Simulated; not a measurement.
# I4Te4, a composed functional: a self-consistent calculation at fixed positions

Program: an electronic-structure code (development build), plane waves with its own PAW datasets. The cell matches entry 1527659 of the Crystallography Open Database, at 1.007 times its volume per atom.

## Input

Lengths are in Å, energies in eV and positions fractional. Keys for the starting density, mixing and convergence are left out.

```yaml
crystal:
  lattice:
    - [7.70859051, 2.0956462, 0.0]
    - [7.70859051, -2.0956462, 0.0]
    - [7.41861762, 0.0, -9.46471396]
  atoms:
    - { symbol: I, position: [0.65374, 0.65374, 0.81749] }
    - { symbol: I, position: [0.34626, 0.34626, 0.18251] }
    - { symbol: Te, position: [0.92917, 0.92917, 0.83183] }
    - { symbol: Te, position: [0.07083, 0.07083, 0.16817] }
    - { symbol: I, position: [0.11073, 0.11073, 0.55161] }
    - { symbol: I, position: [0.88927, 0.88927, 0.44839] }
    - { symbol: Te, position: [0.30659, 0.30659, 0.81408] }
    - { symbol: Te, position: [0.69341, 0.69341, 0.18592] }
kpoints:
  mp_grid: { grid: [5, 5, 2], shift: [0.0, 0.0, 0.0] }
magnetization:
  spin_polarized: false
scf:
  occupations: { method: fermi_dirac }
  lower_state_search: "off"
hamiltonian:
  pseudopotentials: { kind: paw }
  xc:
    exchange: { pbe: { weight: 1.0, kappa: 0.545, mu: 0.2073 } }
    correlation: lyp
basis:
  ecutwfc: 420
```

## Result

- Free energy: -57793.2838 eV per cell, -7224.1605 eV per atom (its zero depends on the PAW datasets)
- Energy extrapolated to zero smearing: -57793.2802 eV per cell
- Valence electrons: 132
- k-points at the start of the run: 18
- Spin: not polarised

Electrons near each atom are the smooth valence density's integral over a sphere (radii in Å: I 1.40, Te 1.40). The spheres may overlap, only waves up to 11 Å⁻¹ are summed, and the values aren't ionic charges.

| Atom | Electrons |
|---|---|
| I 1 | 15.04 |
| I 2 | 15.04 |
| Te 3 | 13.99 |
| Te 4 | 13.99 |
| I 5 | 15.04 |
| I 6 | 15.04 |
| Te 7 | 13.96 |
| Te 8 | 13.96 |

Long-wave Fourier components of the smooth valence density, as its integral over the cell times exp(-iG·r), in electrons:

| h k l | d, Å | Re | Im |
|---|---|---|---|
| 0 0 1 | 9.465 | 9.17 | 0.00 |
| 1 1 1 | 7.705 | -10.1 | 0.00 |
| 1 1 0 | 6.067 | -8.68 | 0.00 |
| 1 1 2 | 5.888 | -11.1 | 0.00 |
| 0 0 2 | 4.732 | -26.2 | 0.00 |
| 1 1 -1 | 4.089 | -7.42 | 0.00 |
| 1 1 3 | 3.978 | 26.8 | 0.00 |
| 0 1 0 | 3.962 | 17.4 | 0.00 |
| 1 0 0 | 3.962 | 17.4 | 0.00 |
| 0 1 1 | 3.949 | -18.8 | 0.00 |
| 1 0 1 | 3.949 | -18.8 | 0.00 |
| 2 2 2 | 3.853 | -25.6 | 0.00 |
| 2 2 1 | 3.607 | 2.31 | 0.00 |
| 2 2 3 | 3.531 | 34.2 | 0.00 |

This state isn't known to be the ground state.
